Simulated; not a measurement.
# Cu2NiSnS4, r2SCAN +U: a self-consistent calculation at fixed positions

Program: an electronic-structure code (development build), plane waves with its own PAW datasets. The cell is a known structure type with other elements put in, at an estimated volume. It was generated, and needn't be a real material.

## Input

Lengths are in Å, energies in eV and positions fractional. Keys for the starting density, mixing and convergence are left out.

```yaml
crystal:
  lattice:
    - [0.0, 5.3172351, 0.0]
    - [5.3172351, 0.0, 0.0]
    - [2.65861705, 2.65861705, -5.30803748]
  atoms:
    - { symbol: Cu, position: [0.0, 0.0, 0.0], spin: 1.0 }
    - { symbol: Cu, position: [0.75, 0.25, 0.5], spin: 1.0 }
    - { symbol: Ni, position: [0.25, 0.75, 0.5], spin: 2.0 }
    - { symbol: Sn, position: [0.5, 0.5, 0.0] }
    - { symbol: S, position: [0.37161, 0.88441, 0.74358] }
    - { symbol: S, position: [0.11559, 0.11519, 0.25642] }
    - { symbol: S, position: [0.88481, 0.37201, 0.74358] }
    - { symbol: S, position: [0.62799, 0.62839, 0.25642] }
kpoints:
  mp_grid: { grid: [4, 4, 4], shift: [0.0, 0.0, 0.5] }
magnetization:
  spin_polarized: true
  magnetic_field: 97.02
scf:
  occupations: { method: cold, width: 0.0567 }
hamiltonian:
  pseudopotentials: { kind: paw }
  xc: r2scan
  hubbard: { projectors: atomic, sites: [{ species: Cu, l: d, u_eff: 3.04 }] }
basis:
  ecutwfc: 500
```

## Result

- Free energy: -28772.4426 eV per cell, -3596.5553 eV per atom (its zero depends on the PAW datasets)
- Energy extrapolated to zero smearing: -28772.4424 eV per cell
- Valence electrons: 94
- k-points at the start of the run: 32 (the crystal's symmetry wasn't imposed)
- Spin: collinear
- Total spin moment of the cell: about 2.0 μB

Electrons near each atom are the smooth valence density's integral over a sphere (radii in Å: Cu 1.40, Ni 1.38, Sn 1.40, S 1.32). The spheres may overlap, only waves up to 11 Å⁻¹ are summed, and the values aren't ionic charges. The spin moments are the program's own, from other spheres that don't overlap.

| Atom | Electrons | Spin moment, μB |
|---|---|---|
| Cu 1 | 18.89 | 0.07 |
| Cu 2 | 18.89 | 0.08 |
| Ni 3 | 17.64 | 1.34 |
| Sn 4 | 12.54 | 0.00 |
| S 5 | 5.53 | 0.08 |
| S 6 | 5.53 | 0.08 |
| S 7 | 5.53 | 0.09 |
| S 8 | 5.54 | 0.05 |

Long-wave Fourier components of the smooth valence density, as the integral over the cell of the density times exp(-iG·r), in electrons:

| h k l | d, Å | Re | Im |
|---|---|---|---|
| 0 0 1 | 5.308 | -5.63 | 0.00 |
| 0 1 0 | 4.754 | 6.63 | -1.08 |
| 1 0 0 | 4.754 | 6.64 | 1.10 |
| 0 1 1 | 4.754 | 6.60 | 1.10 |
| 1 0 1 | 4.754 | 6.62 | -1.08 |
| 1 -1 0 | 3.760 | -5.30 | -0.04 |
| 1 1 1 | 3.760 | -5.34 | 0.00 |
| 1 1 0 | 3.068 | 51.4 | -10.9 |
| 1 -1 1 | 3.068 | 51.4 | -10.9 |
| 1 -1 -1 | 3.068 | 51.3 | 10.9 |
| 1 1 2 | 3.068 | 51.4 | 10.9 |
| 0 1 -1 | 2.946 | 6.31 | 1.09 |
| 1 0 -1 | 2.946 | 6.27 | -1.14 |
| 0 1 2 | 2.946 | 6.35 | -1.14 |

This state isn't known to be the ground state.
